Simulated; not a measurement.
# Cu4Sn2PF6Ni, a composed functional: a self-consistent calculation at fixed positions

Program: an electronic-structure code (development build), plane waves with its own PAW datasets. The cell is a stack of two films. It was generated, and needn't be a real material.

## Input

Lengths are in Å, energies in eV and positions fractional. Keys for the starting density, mixing and convergence are left out.

```yaml
crystal:
  lattice:
    - [5.136323, -0.110167, 0.018395]
    - [2.422948, 4.384008, 0.016768]
    - [0.033969, 0.016278, 9.327009]
  atoms:
    - { symbol: Cu, position: [0.263218, 0.236624, 0.346681] }
    - { symbol: Cu, position: [0.24575, 0.739885, 0.367096] }
    - { symbol: Cu, position: [0.439818, 0.896945, 0.142047] }
    - { symbol: Cu, position: [0.754053, 0.757584, 0.339937] }
    - { symbol: Sn, position: [0.081276, 0.575628, 0.074723] }
    - { symbol: P, position: [0.762802, 0.225322, 0.20464] }
    - { symbol: F, position: [0.131376, 0.357683, 0.772955] }
    - { symbol: F, position: [0.765144, 0.82055, 0.525381] }
    - { symbol: F, position: [0.482691, 0.790032, 0.772303] }
    - { symbol: F, position: [0.381477, 0.42469, 0.52338] }
    - { symbol: Sn, position: [0.46439, 0.071814, 0.643393] }
    - { symbol: Ni, position: [0.742972, 0.466411, 0.88214] }
    - { symbol: F, position: [0.14103, 0.084694, 0.512371] }
    - { symbol: F, position: [0.723688, 0.153966, 0.768945] }
kpoints:
  mp_grid: { grid: [4, 4, 2], shift: [0.5, 0.5, 0.5] }
magnetization:
  spin_polarized: false
scf:
  occupations: { method: fermi_dirac }
  lower_state_search: "off"
hamiltonian:
  pseudopotentials: { kind: paw }
  xc: { exchange: { pbe: 0.82, b88: 0.18 }, correlation: pbesol }
basis:
  ecutwfc: 420
```

## Result

- Free energy: -50063.1056 eV per cell, -3575.9361 eV per atom (its zero depends on the PAW datasets)
- Energy extrapolated to zero smearing: -50063.0068 eV per cell
- Valence electrons: 169
- k-points at the start of the run: 16
- Spin: not polarised

Electrons near each atom are the smooth valence density's integral over a sphere (radii in Å: Cu 1.40, Sn 1.40, P 1.39, F 0.96, Ni 1.38). The spheres may overlap, only waves up to 11 Å⁻¹ are summed, and the values aren't ionic charges.

| Atom | Electrons |
|---|---|
| Cu 1 | 18.80 |
| Cu 2 | 18.63 |
| Cu 3 | 18.38 |
| Cu 4 | 19.10 |
| Sn 5 | 12.06 |
| P 6 | 4.06 |
| F 7 | 6.72 |
| F 8 | 6.88 |
| F 9 | 6.85 |
| F 10 | 6.78 |
| Sn 11 | 13.36 |
| Ni 12 | 17.62 |
| F 13 | 6.76 |
| F 14 | 6.76 |

Long-wave Fourier components of the smooth valence density, as its integral over the cell times exp(-iG·r), in electrons:

| h k l | d, Å | Re | Im |
|---|---|---|---|
| 0 0 1 | 9.327 | -20.9 | -24.0 |
| 0 0 2 | 4.663 | -15.9 | 26.4 |
| 1 0 0 | 4.549 | -20.3 | -13.5 |
| 0 1 0 | 4.435 | 3.16 | 16.2 |
| 1 1 0 | 4.340 | -38.7 | -14.6 |
| 1 0 1 | 4.096 | -21.4 | 16.4 |
| 1 0 -1 | 4.081 | 28.9 | 22.5 |
| 0 1 1 | 4.011 | 9.60 | -9.93 |
| 0 1 -1 | 3.999 | -47.4 | 8.83 |
| 1 1 1 | 3.947 | 12.6 | -4.62 |
| 1 1 -1 | 3.923 | 3.35 | -31.5 |
| 1 0 2 | 3.264 | 3.96 | 10.0 |
| 1 0 -2 | 3.249 | 20.2 | -18.5 |
| 0 1 2 | 3.220 | -12.8 | -22.8 |

This state isn't known to be the ground state.
